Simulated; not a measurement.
# Ag2InLa, PBE: a self-consistent calculation at fixed positions

Program: an electronic-structure code (development build), plane waves with its own PAW datasets. The cell is strained, with displaced atoms. It was generated, and needn't be a real material.

## Input

Lengths are in Å, energies in eV and positions fractional. Keys for the starting density, mixing and convergence are left out.

```yaml
crystal:
  lattice:
    - [-0.000946, 3.441068, 3.440392]
    - [3.446117, -0.020618, 3.460063]
    - [3.444205, 3.458827, -0.018705]
  atoms:
    - { symbol: Ag, position: [0.263644, 0.25706, 0.249473] }
    - { symbol: Ag, position: [0.750027, 0.744555, 0.764021] }
    - { symbol: In, position: [0.002072, 0.982138, 0.011882] }
    - { symbol: La, position: [0.510954, 0.49184, 0.495434] }
kpoints:
  mp_grid: { grid: [5, 5, 5], shift: [0.0, 0.0, 0.0] }
magnetization:
  spin_polarized: false
scf:
  occupations: { method: fermi_dirac }
  lower_state_search: "off"
hamiltonian:
  pseudopotentials: { kind: paw }
  xc: pbe
basis:
  ecutwfc: 420
```

## Result

- Free energy: -27030.0416 eV per cell, -6757.5104 eV per atom (its zero depends on the PAW datasets)
- Energy extrapolated to zero smearing: -27030.0155 eV per cell
- Valence electrons: 62
- k-points at the start of the run: 63
- Spin: not polarised

Electrons near each atom are the smooth valence density's integral over a sphere (radii in Å: Ag 1.40, In 1.40, La 1.40). The spheres may overlap, only waves up to 11 Å⁻¹ are summed, and the values aren't ionic charges.

| Atom | Electrons |
|---|---|
| Ag 1 | 18.21 |
| Ag 2 | 18.21 |
| In 3 | 11.56 |
| La 4 | 8.38 |

Long-wave Fourier components of the smooth valence density, as the integral over the cell of the density times exp(-iG·r), in electrons:

| h k l | d, Å | Re | Im |
|---|---|---|---|
| 0 1 0 | 4.006 | 2.13 | 0.75 |
| 0 0 1 | 4.003 | 4.70 | -0.93 |
| 1 0 0 | 3.976 | 2.11 | 0.34 |
| 1 1 1 | 3.974 | 4.45 | 0.06 |
| 1 0 1 | 3.460 | -14.2 | 1.42 |
| 1 1 0 | 3.459 | -14.2 | 2.08 |
| 0 1 1 | 3.446 | -14.2 | 2.03 |
| 0 1 -1 | 2.460 | 29.8 | 1.99 |
| 1 -1 0 | 2.442 | 29.7 | -1.87 |
| 1 2 1 | 2.442 | 29.5 | -1.02 |
| 1 0 -1 | 2.441 | 29.6 | 0.12 |
| 1 1 2 | 2.441 | 29.5 | -3.01 |
| 2 1 1 | 2.433 | 29.4 | -2.87 |
| 1 -1 1 | 2.092 | 4.01 | -0.91 |

This state isn't known to be the ground state.
